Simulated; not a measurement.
# F6PdZnLi2Sn2In2, PBEsol: a self-consistent calculation at fixed positions

Program: an electronic-structure code (development build), plane waves with its own PAW datasets. The cell is a stack of two films. It was generated, and needn't be a real material.

## Input

Lengths are in Å, energies in eV and positions fractional. Keys for the starting density, mixing and convergence are left out.

```yaml
crystal:
  lattice:
    - [4.837575, 0.051498, 0.017762]
    - [2.463384, 4.338238, -0.027425]
    - [0.048304, -0.114009, 13.642857]
  atoms:
    - { symbol: F, position: [0.600927, 0.838109, 0.15313] }
    - { symbol: F, position: [0.226036, 0.494666, 0.145142] }
    - { symbol: F, position: [0.966528, 0.133679, 0.148472] }
    - { symbol: F, position: [0.914939, 0.483793, 0.322135] }
    - { symbol: F, position: [0.293142, 0.854989, 0.325988] }
    - { symbol: F, position: [0.573461, 0.187824, 0.307861] }
    - { symbol: Pd, position: [0.214468, 0.226922, 0.219757] }
    - { symbol: Zn, position: [0.929716, 0.823411, 0.055168] }
    - { symbol: Li, position: [0.406497, 0.793448, 0.620004] }
    - { symbol: Li, position: [0.745125, 0.130378, 0.910213] }
    - { symbol: Sn, position: [0.751111, 0.127636, 0.468753] }
    - { symbol: Sn, position: [0.092225, 0.458906, 0.751763] }
    - { symbol: In, position: [0.09037, 0.434982, 0.543868] }
    - { symbol: In, position: [0.435627, 0.783766, 0.822947] }
kpoints:
  mp_grid: { grid: [4, 4, 2], shift: [0.0, 0.0, 0.0] }
magnetization:
  spin_polarized: false
scf:
  occupations: { method: fermi_dirac, width: 0.0315 }
  lower_state_search: "off"
hamiltonian:
  pseudopotentials: { kind: paw }
  xc: pbesol
basis:
  ecutwfc: 420
```

## Result

- Free energy: -38339.0827 eV per cell, -2738.5059 eV per atom (its zero depends on the PAW datasets)
- Energy extrapolated to zero smearing: -38339.0744 eV per cell
- Valence electrons: 132
- k-points at the start of the run: 20
- Spin: not polarised

Electrons near each atom are the smooth valence density's integral over a sphere (radii in Å: F 0.96, Pd 1.40, Zn 1.40, Li 1.40, Sn 1.40, In 1.40). The spheres may overlap, only waves up to 11 Å⁻¹ are summed, and the values aren't ionic charges.

| Atom | Electrons |
|---|---|
| F 1 | 6.63 |
| F 2 | 6.85 |
| F 3 | 6.77 |
| F 4 | 6.61 |
| F 5 | 6.54 |
| F 6 | 6.62 |
| Pd 7 | 18.31 |
| Zn 8 | 11.25 |
| Li 9 | 2.49 |
| Li 10 | 2.49 |
| Sn 11 | 11.98 |
| Sn 12 | 12.23 |
| In 13 | 11.47 |
| In 14 | 11.44 |

Long-wave Fourier components of the smooth valence density, as its integral over the cell times exp(-iG·r), in electrons:

| h k l | d, Å | Re | Im |
|---|---|---|---|
| 0 0 1 | 13.641 | -1.35 | -27.8 |
| 0 0 2 | 6.821 | -22.7 | -9.08 |
| 0 0 3 | 4.547 | -26.8 | -4.74 |
| 0 1 0 | 4.311 | -0.07 | -9.81 |
| 1 1 0 | 4.257 | -23.4 | 4.19 |
| 1 0 0 | 4.181 | 18.0 | -14.0 |
| 0 1 -1 | 4.131 | 26.3 | 33.0 |
| 0 1 1 | 4.091 | -9.80 | 2.65 |
| 1 1 -1 | 4.066 | -2.53 | -3.52 |
| 1 1 1 | 4.061 | 3.32 | 4.53 |
| 1 0 1 | 4.014 | -0.14 | -6.80 |
| 1 0 -1 | 3.981 | 0.83 | 0.68 |
| 0 1 -2 | 3.672 | 10.4 | 2.79 |
| 0 1 2 | 3.617 | 6.59 | 11.2 |

This state isn't known to be the ground state.
